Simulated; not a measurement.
# TeZr, a composed functional: a self-consistent calculation at fixed positions

Program: an electronic-structure code (development build), plane waves with its own PAW datasets. The cell is a known structure type with other elements put in, then strained and with its atoms displaced. It was generated, and needn't be a real material.

## Input

Lengths are in Å, energies in eV and positions fractional. Keys for the starting density, mixing and convergence are left out.

```yaml
crystal:
  lattice:
    - [3.542761, 0.037268, 0.005927]
    - [0.037268, 3.650203, -0.021924]
    - [0.005927, -0.021924, 3.602271]
  atoms:
    - { symbol: Te, position: [0.417915, 0.428059, 0.439692] }
    - { symbol: Zr, position: [0.998612, 0.911055, 0.009007] }
kpoints:
  mp_grid: { grid: [5, 5, 5], shift: [0.5, 0.0, 0.0] }
magnetization:
  spin_polarized: false
scf:
  occupations: { method: gaussian, width: 0.0857 }
  lower_state_search: "off"
hamiltonian:
  pseudopotentials: { kind: paw }
  xc: { exchange: pbe, correlation: pbe }
basis:
  ecutwfc: 420
```

## Result

- Free energy: -11165.0338 eV per cell, -5582.5169 eV per atom (its zero depends on the PAW datasets)
- Energy extrapolated to zero smearing: -11165.0329 eV per cell
- Valence electrons: 28
- k-points at the start of the run: 63
- Spin: not polarised

Electrons near each atom are the smooth valence density's integral over a sphere (radii in Å: Te 1.40, Zr 1.40). The spheres may overlap, only waves up to 11 Å⁻¹ are summed, and the values aren't ionic charges.

| Atom | Electrons |
|---|---|
| Te 1 | 14.29 |
| Zr 2 | 10.03 |

Long-wave Fourier components of the smooth valence density, as the integral over the cell of the density times exp(-iG·r), in electrons:

| h k l | d, Å | Re | Im |
|---|---|---|---|
| 0 1 0 | 3.649 | -3.71 | -0.93 |
| 0 0 1 | 3.602 | -2.93 | -4.46 |
| 1 0 0 | 3.542 | -2.29 | -5.28 |
| 0 1 -1 | 2.579 | 12.0 | 3.40 |
| 1 1 0 | 2.568 | 8.65 | 9.23 |
| 0 1 1 | 2.548 | 9.56 | 8.19 |
| 1 0 1 | 2.530 | 9.62 | 5.95 |
| 1 0 -1 | 2.521 | 12.5 | 1.39 |
| 1 -1 0 | 2.516 | 11.8 | -1.93 |
| 1 1 -1 | 2.097 | -2.50 | -1.53 |
| 1 1 1 | 2.085 | 1.51 | -4.47 |
| 1 -1 1 | 2.073 | -2.91 | -4.51 |
| 1 -1 -1 | 2.052 | -2.97 | 0.36 |
| 0 2 0 | 1.825 | 4.40 | 6.51 |

This state isn't known to be the ground state.
